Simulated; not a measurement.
# AsCd, a composed functional: a self-consistent calculation at fixed positions

Program: an electronic-structure code (development build), plane waves with its own PAW datasets. The cell is a known structure type with other elements put in, then strained and with its atoms displaced. It was generated, and needn't be a real material.

## Input

Lengths are in Å, energies in eV and positions fractional. Keys for the starting density, mixing and convergence are left out.

```yaml
crystal:
  lattice:
    - [-0.053435, 2.640948, 2.842172]
    - [2.70522, -0.024132, 2.812869]
    - [2.726602, 2.633026, -0.045513]
  atoms:
    - { symbol: As, position: [0.564065, 0.457476, 0.471924] }
    - { symbol: Cd, position: [0.047414, 0.976812, 0.992805] }
kpoints:
  mp_grid: { grid: [6, 6, 6], shift: [0.5, 0.0, 0.5] }
magnetization:
  spin_polarized: false
scf:
  occupations: { method: gaussian, width: 0.0209 }
  lower_state_search: "off"
hamiltonian:
  pseudopotentials: { kind: paw }
  xc: { exchange: { pbe: 0.69, b88: 0.31 }, correlation: pbesol }
basis:
  ecutwfc: 420
```

## Result

- Free energy: -13134.6411 eV per cell, -6567.3205 eV per atom (its zero depends on the PAW datasets)
- Energy extrapolated to zero smearing: -13134.6409 eV per cell
- Valence electrons: 35
- k-points at the start of the run: 108
- Spin: not polarised

Electrons near each atom are the smooth valence density's integral over a sphere (radii in Å: As 1.40, Cd 1.40). The spheres may overlap, only waves up to 11 Å⁻¹ are summed, and the values aren't ionic charges.

| Atom | Electrons |
|---|---|
| As 1 | 14.05 |
| Cd 2 | 18.84 |

Long-wave Fourier components of the smooth valence density, as its integral over the cell times exp(-iG·r), in electrons:

| h k l | d, Å | Re | Im |
|---|---|---|---|
| 1 0 0 | 3.202 | 3.75 | 0.00 |
| 0 0 1 | 3.188 | 3.67 | -1.21 |
| 0 1 0 | 3.160 | 3.72 | -0.73 |
| 1 1 1 | 3.122 | 3.41 | -1.90 |
| 1 1 0 | 2.849 | 22.4 | -3.27 |
| 0 1 1 | 2.742 | 20.9 | 6.42 |
| 1 0 1 | 2.649 | 20.8 | -5.12 |
| 1 0 -1 | 2.003 | 14.7 | -7.01 |
| 1 2 1 | 1.950 | 15.6 | 2.45 |
| 0 1 -1 | 1.946 | 15.8 | 1.52 |
| 2 1 1 | 1.934 | 14.6 | -5.92 |
| 1 -1 0 | 1.917 | 13.2 | -7.98 |
| 1 1 2 | 1.894 | 15.2 | 0.92 |
| 1 1 -1 | 1.714 | 1.57 | 0.40 |

This state isn't known to be the ground state.
